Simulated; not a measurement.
# CaAl2Ge2LiAg, a composed functional: a self-consistent calculation at fixed positions

Program: an electronic-structure code (development build), plane waves with its own PAW datasets. The cell is a stack of two films. It was generated, and needn't be a real material.

## Input

Lengths are in Å, energies in eV and positions fractional. Keys for the starting density, mixing and convergence are left out.

```yaml
crystal:
  lattice:
    - [3.652316, -0.014191, -0.00441]
    - [-1.025281, -3.347974, -0.012136]
    - [-0.014891, 0.048941, 12.353755]
  atoms:
    - { symbol: Ca, position: [0.124555, 0.347551, 0.354018] }
    - { symbol: Al, position: [0.786897, 0.588406, 0.091383] }
    - { symbol: Al, position: [0.428686, 0.969915, 0.620251] }
    - { symbol: Ge, position: [0.788082, 0.634697, 0.532305] }
    - { symbol: Ge, position: [0.472354, 0.908424, 0.17343] }
    - { symbol: Li, position: [0.747876, 0.139905, 0.806494] }
    - { symbol: Ag, position: [0.157492, 0.620741, 0.904206] }
kpoints:
  mp_grid: { grid: [5, 5, 2], shift: [0.0, 0.5, 0.5] }
magnetization:
  spin_polarized: false
scf:
  occupations: { method: fermi_dirac }
  lower_state_search: "off"
hamiltonian:
  pseudopotentials: { kind: paw }
  xc:
    exchange: { pbe: { weight: 1.0, kappa: 0.593, mu: 0.2694 } }
    correlation: { pbe: { weight: 1.0, beta: 0.0875 } }
basis:
  ecutwfc: 420
```

## Result

- Free energy: -19337.6972 eV per cell, -2762.5282 eV per atom (its zero depends on the PAW datasets)
- Energy extrapolated to zero smearing: -19337.6405 eV per cell
- Valence electrons: 66
- k-points at the start of the run: 25
- Spin: not polarised

Electrons near each atom are the smooth valence density's integral over a sphere (radii in Å: Ca 1.40, Al 1.40, Ge 1.40, Li 1.40, Ag 1.40). The spheres may overlap, only waves up to 11 Å⁻¹ are summed, and the values aren't ionic charges.

| Atom | Electrons |
|---|---|
| Ca 1 | 8.46 |
| Al 2 | 2.38 |
| Al 3 | 2.15 |
| Ge 4 | 13.13 |
| Ge 5 | 13.22 |
| Li 6 | 2.86 |
| Ag 7 | 17.98 |

Long-wave Fourier components of the smooth valence density, as its integral over the cell times exp(-iG·r), in electrons:

| h k l | d, Å | Re | Im |
|---|---|---|---|
| 0 0 1 | 12.353 | 3.72 | -3.34 |
| 0 0 2 | 6.177 | 7.36 | 6.41 |
| 0 0 3 | 4.118 | -18.9 | 18.6 |
| 1 0 0 | 3.496 | 3.60 | -5.15 |
| 1 0 -1 | 3.368 | -1.13 | -25.7 |
| 1 0 1 | 3.360 | -4.68 | -6.11 |
| 0 1 0 | 3.352 | -10.2 | 16.8 |
| 0 1 -1 | 3.241 | 8.28 | 15.0 |
| 0 1 1 | 3.228 | -0.01 | -4.50 |
| 0 0 4 | 3.088 | -11.7 | 5.57 |
| 1 0 -2 | 3.049 | -6.02 | -12.1 |
| 1 0 2 | 3.037 | 24.4 | 23.5 |
| 0 1 -2 | 2.956 | -18.7 | 24.0 |
| 0 1 2 | 2.936 | -9.09 | -5.95 |

This state isn't known to be the ground state.
